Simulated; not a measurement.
# Ba2ReO6Co, PBE +U: a self-consistent calculation at fixed positions

Program: an electronic-structure code (development build), plane waves with its own PAW datasets. The cell is a known structure type with other elements put in, at an estimated volume. It was generated, and needn't be a real material.

## Input

Lengths are in Å, energies in eV and positions fractional. Keys for the starting density, mixing and convergence are left out.

```yaml
crystal:
  lattice:
    - [0.0, 4.022327, 4.022327]
    - [4.022327, 0.0, 4.022327]
    - [4.022327, 4.022327, 0.0]
  atoms:
    - { symbol: Ba, position: [0.25, 0.25, 0.25] }
    - { symbol: Ba, position: [0.75, 0.75, 0.75] }
    - { symbol: Re, position: [0.0, 0.0, 0.0], spin: 2.0 }
    - { symbol: O, position: [0.7575, 0.2425, 0.2425] }
    - { symbol: O, position: [0.2425, 0.7575, 0.2425] }
    - { symbol: O, position: [0.2425, 0.7575, 0.7575] }
    - { symbol: O, position: [0.7575, 0.2425, 0.7575] }
    - { symbol: O, position: [0.2425, 0.2425, 0.7575] }
    - { symbol: O, position: [0.7575, 0.7575, 0.2425] }
    - { symbol: Co, position: [0.5, 0.5, 0.5], spin: 3.0 }
kpoints:
  mp_grid: { grid: [4, 4, 4], shift: [0.0, 0.0, 0.0] }
magnetization:
  spin_polarized: true
scf:
  occupations: { method: fermi_dirac, width: 0.0128 }
hamiltonian:
  pseudopotentials: { kind: paw }
  xc: pbe
  hubbard:
    projectors: all-electron-ortho-atomic
    sites:
      - { species: Co, l: d, u_eff: 3.27 }
      - { species: Re, l: d, u_eff: 1.95 }
    double_counting: amf
total_charge: -2
basis:
  ecutwfc: 420
```

## Result

- Free energy: -31277.9558 eV per cell, -3127.7956 eV per atom (its zero depends on the PAW datasets)
- Energy extrapolated to zero smearing: -31277.9558 eV per cell
- Valence electrons: 90
- k-points at the start of the run: 36 (the crystal's symmetry wasn't imposed)
- Spin: collinear
- Total spin moment of the cell: about 4.0 μB

Electrons near each atom are the smooth valence density's integral over a sphere (radii in Å: Ba 1.40, Re 1.40, O 0.95, Co 1.39). The spheres may overlap, only waves up to 11 Å⁻¹ are summed, and the values aren't ionic charges. The spin moments are the program's own, from other spheres that don't overlap.

| Atom | Electrons | Spin moment, μB |
|---|---|---|
| Ba 1 | 7.51 | 0.02 |
| Ba 2 | 7.51 | 0.02 |
| Re 3 | 14.80 | 1.20 |
| O 4 | 5.80 | 0.10 |
| O 5 | 5.80 | 0.12 |
| O 6 | 5.80 | 0.10 |
| O 7 | 5.80 | 0.12 |
| O 8 | 5.81 | 0.12 |
| O 9 | 5.81 | 0.12 |
| Co 10 | 16.77 | 0.92 |

Long-wave Fourier components of the smooth valence density, as its integral over the cell times exp(-iG·r), in electrons:

| h k l | d, Å | Re | Im |
|---|---|---|---|
| 0 0 1 | 4.645 | -1.83 | 0.00 |
| 0 1 0 | 4.645 | -1.83 | 0.00 |
| 1 0 0 | 4.645 | -1.84 | 0.00 |
| 1 1 1 | 4.645 | -1.84 | 0.00 |
| 0 1 1 | 4.022 | 24.3 | 0.00 |
| 1 0 1 | 4.022 | 24.3 | 0.00 |
| 1 1 0 | 4.022 | 24.3 | 0.00 |
| 0 1 -1 | 2.844 | 17.3 | 0.00 |
| 1 0 -1 | 2.844 | 17.3 | 0.00 |
| 1 1 2 | 2.844 | 17.3 | 0.00 |
| 1 2 1 | 2.844 | 17.3 | 0.00 |
| 1 -1 0 | 2.844 | 17.3 | 0.00 |
| 2 1 1 | 2.844 | 17.3 | 0.00 |
| 0 1 2 | 2.426 | -5.08 | 0.00 |

This state isn't known to be the ground state.
